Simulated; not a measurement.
# Li2Si6Pd2Lu8B8Al4, a composed functional +U: a self-consistent calculation at fixed positions

Program: an electronic-structure code (development build), plane waves with its own PAW datasets. The cell is a stack of two films. It was generated, and needn't be a real material.

## Input

Lengths are in Å, energies in eV and positions fractional. Keys for the starting density, mixing and convergence are left out.

```yaml
crystal:
  lattice:
    - [8.672108, -0.005317, 0.029908]
    - [0.89287, -3.824443, 0.02147]
    - [0.052561, -0.073573, 15.427292]
  atoms:
    - { symbol: Li, position: [0.047721, 0.736634, 0.07551] }
    - { symbol: Li, position: [0.419314, 0.572191, 0.253712] }
    - { symbol: Si, position: [0.919771, 0.339751, 0.127937] }
    - { symbol: Si, position: [0.329993, 0.139031, 0.294508] }
    - { symbol: Si, position: [0.740714, 0.862821, 0.060501] }
    - { symbol: Si, position: [0.117372, 0.744623, 0.238334] }
    - { symbol: Pd, position: [0.316452, 0.101719, 0.08636] }
    - { symbol: Pd, position: [0.722562, 0.947312, 0.261861] }
    - { symbol: Si, position: [0.600152, 0.424637, 0.125995] }
    - { symbol: Si, position: [0.023704, 0.201796, 0.287807] }
    - { symbol: Lu, position: [0.052916, 0.277468, 0.452177] }
    - { symbol: Lu, position: [0.531488, 0.474466, 0.61674] }
    - { symbol: Lu, position: [0.007601, 0.77805, 0.739817] }
    - { symbol: Lu, position: [0.454275, 0.046829, 0.896278] }
    - { symbol: Lu, position: [0.328338, 0.661466, 0.403727] }
    - { symbol: Lu, position: [0.815239, 0.799474, 0.575828] }
    - { symbol: Lu, position: [0.276371, 0.078976, 0.724637] }
    - { symbol: Lu, position: [0.757759, 0.388456, 0.871689] }
    - { symbol: B, position: [0.536768, 0.990682, 0.474979] }
    - { symbol: B, position: [0.988961, 0.289358, 0.636077] }
    - { symbol: B, position: [0.480512, 0.514511, 0.776809] }
    - { symbol: B, position: [0.95928, 0.759506, 0.928847] }
    - { symbol: B, position: [0.838645, 0.884256, 0.368031] }
    - { symbol: B, position: [0.292917, 0.114869, 0.537941] }
    - { symbol: B, position: [0.771554, 0.412626, 0.677622] }
    - { symbol: B, position: [0.27573, 0.689237, 0.859132] }
    - { symbol: Al, position: [0.688193, 0.503613, 0.439325] }
    - { symbol: Al, position: [0.161392, 0.713551, 0.592652] }
    - { symbol: Al, position: [0.648237, 0.892846, 0.744178] }
    - { symbol: Al, position: [0.084685, 0.293128, 0.896268] }
kpoints:
  mp_grid: { grid: [2, 5, 2], shift: [0.5, 0.0, 0.5] }
magnetization:
  spin_polarized: false
scf:
  occupations: { method: fermi_dirac }
  lower_state_search: "off"
hamiltonian:
  pseudopotentials: { kind: paw }
  xc: { exchange: { slater: 0.59, pbe: 0.41 }, correlation: pbe }
  hubbard:
    projectors: all-electron-ortho-atomic
    sites: [{ species: Pd, l: d, u_eff: 0.81 }]
basis:
  ecutwfc: 420
```

## Result

- Free energy: -137393.1265 eV per cell, -4579.7709 eV per atom (its zero depends on the PAW datasets)
- Energy extrapolated to zero smearing: -137392.8699 eV per cell
- Valence electrons: 302
- k-points at the start of the run: 10
- Spin: not polarised

Electrons near each atom are the smooth valence density's integral over a sphere (radii in Å: Li 1.40, Si 1.40, Pd 1.40, Lu 1.40, B 1.15, Al 1.40). The spheres may overlap, only waves up to 11 Å⁻¹ are summed, and the values aren't ionic charges.

| Atom | Electrons |
|---|---|
| Li 1 | 3.09 |
| Li 2 | 3.48 |
| Si 3 | 3.09 |
| Si 4 | 3.45 |
| Si 5 | 3.16 |
| Si 6 | 3.54 |
| Pd 7 | 16.93 |
| Pd 8 | 17.27 |
| Si 9 | 3.05 |
| Si 10 | 3.78 |
| Lu 11 | 23.09 |
| Lu 12 | 23.12 |
| Lu 13 | 23.15 |
| Lu 14 | 23.01 |
| Lu 15 | 23.14 |
| Lu 16 | 23.25 |
| Lu 17 | 23.10 |
| Lu 18 | 22.94 |
| B 19 | 2.43 |
| B 20 | 2.72 |
| B 21 | 2.60 |
| B 22 | 2.49 |
| B 23 | 2.60 |
| B 24 | 2.51 |
| B 25 | 2.88 |
| B 26 | 2.50 |
| Al 27 | 2.13 |
| Al 28 | 2.36 |
| Al 29 | 2.40 |
| Al 30 | 2.23 |

Eigenvalues of the Hubbard occupation matrices (for one spin):

- Pd 7 4d: 0.93 0.94 0.95 0.96 0.97
- Pd 8 4d: 0.85 0.91 0.92 0.96 0.98

Long-wave Fourier components of the smooth valence density, as its integral over the cell times exp(-iG·r), in electrons:

| h k l | d, Å | Re | Im |
|---|---|---|---|
| 0 0 1 | 15.427 | -37.9 | 53.1 |
| 1 0 0 | 8.444 | -7.98 | -7.74 |
| 0 0 2 | 7.713 | -11.2 | 12.3 |
| 1 0 1 | 7.421 | -29.0 | 3.45 |
| 1 0 -1 | 7.393 | -13.0 | 4.62 |
| 1 0 2 | 5.708 | 3.69 | -2.06 |
| 1 0 -2 | 5.682 | -15.7 | 2.30 |
| 0 0 3 | 5.142 | -6.48 | -3.97 |
| 1 0 3 | 4.401 | -96.4 | -54.0 |
| 1 0 -3 | 4.383 | 73.1 | 23.6 |
| 2 0 0 | 4.222 | -12.1 | 34.5 |
| 2 0 1 | 4.077 | -16.2 | 28.1 |
| 2 0 -1 | 4.067 | -3.72 | -12.4 |
| 0 0 4 | 3.857 | -30.7 | 13.9 |

This state isn't known to be the ground state.
